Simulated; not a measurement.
# O10La3Os2, PBE: a self-consistent calculation at fixed positions

Program: an electronic-structure code (development build), plane waves with its own PAW datasets. The cell is a known structure type with other elements put in, then strained and with its atoms displaced. It was generated, and needn't be a real material.

## Input

Lengths are in Å, energies in eV and positions fractional. Keys for the starting density, mixing and convergence are left out.

```yaml
crystal:
  lattice:
    - [4.065845, 3.942856, -0.063887]
    - [3.932465, -3.808883, 0.009994]
    - [3.137829, 0.112173, -6.427284]
  atoms:
    - { symbol: O, position: [0.676725, 0.669926, 0.527254] }
    - { symbol: O, position: [0.317017, 0.329128, 0.472997] }
    - { symbol: O, position: [0.914859, 0.890917, 0.715463] }
    - { symbol: O, position: [0.099404, 0.103061, 0.277068] }
    - { symbol: La, position: [0.258052, 0.743437, 0.499723] }
    - { symbol: La, position: [0.745106, 0.255355, 0.499499] }
    - { symbol: O, position: [0.393073, 0.871604, 0.785888] }
    - { symbol: O, position: [0.127329, 0.594239, 0.212324] }
    - { symbol: O, position: [0.598412, 0.12829, 0.203642] }
    - { symbol: O, position: [0.868466, 0.391611, 0.790262] }
    - { symbol: La, position: [0.998648, 0.002308, 0.002112] }
    - { symbol: Os, position: [0.629402, 0.628453, 0.824237] }
    - { symbol: Os, position: [0.358624, 0.370689, 0.164634] }
    - { symbol: O, position: [0.647551, 0.651972, 0.093591] }
    - { symbol: O, position: [0.357869, 0.357772, 0.905256] }
kpoints:
  mp_grid: { grid: [4, 4, 3], shift: [0.5, 0.0, 0.0] }
magnetization:
  spin_polarized: false
scf:
  occupations: { method: fermi_dirac }
  lower_state_search: "off"
hamiltonian:
  pseudopotentials: { kind: paw }
  xc: pbe
basis:
  ecutwfc: 420
```

## Result

- Free energy: -47203.1625 eV per cell, -3146.8775 eV per atom (its zero depends on the PAW datasets)
- Energy extrapolated to zero smearing: -47203.0806 eV per cell
- Valence electrons: 125
- k-points at the start of the run: 24
- Spin: not polarised

Electrons near each atom are the smooth valence density's integral over a sphere (radii in Å: O 0.95, La 1.40, Os 1.40). The spheres may overlap, only waves up to 11 Å⁻¹ are summed, and the values aren't ionic charges.

| Atom | Electrons |
|---|---|
| O 1 | 5.72 |
| O 2 | 5.68 |
| O 3 | 5.75 |
| O 4 | 5.80 |
| La 5 | 8.24 |
| La 6 | 8.20 |
| O 7 | 5.72 |
| O 8 | 5.79 |
| O 9 | 5.71 |
| O 10 | 5.74 |
| La 11 | 8.17 |
| Os 12 | 15.93 |
| Os 13 | 16.15 |
| O 14 | 5.66 |
| O 15 | 5.78 |

Long-wave Fourier components of the smooth valence density, as its integral over the cell times exp(-iG·r), in electrons:

| h k l | d, Å | Re | Im |
|---|---|---|---|
| 0 0 1 | 6.405 | 6.32 | 0.41 |
| 1 0 0 | 5.319 | -13.5 | -1.07 |
| 0 1 0 | 5.202 | -15.1 | -0.17 |
| 1 0 1 | 5.025 | -23.8 | -1.24 |
| 0 1 1 | 4.839 | -23.1 | -1.42 |
| 1 1 1 | 3.965 | 21.1 | 2.84 |
| 1 -1 0 | 3.874 | 26.4 | 0.75 |
| 1 1 0 | 3.581 | 6.40 | -0.43 |
| 1 0 -1 | 3.539 | 13.3 | 0.43 |
| 0 1 -1 | 3.537 | 14.0 | -0.54 |
| 1 -1 1 | 3.342 | 17.3 | 0.46 |
| 1 -1 -1 | 3.288 | 13.2 | 0.26 |
| 1 0 2 | 3.286 | -2.50 | 0.11 |
| 0 1 2 | 3.207 | -1.60 | -1.28 |

This state isn't known to be the ground state.
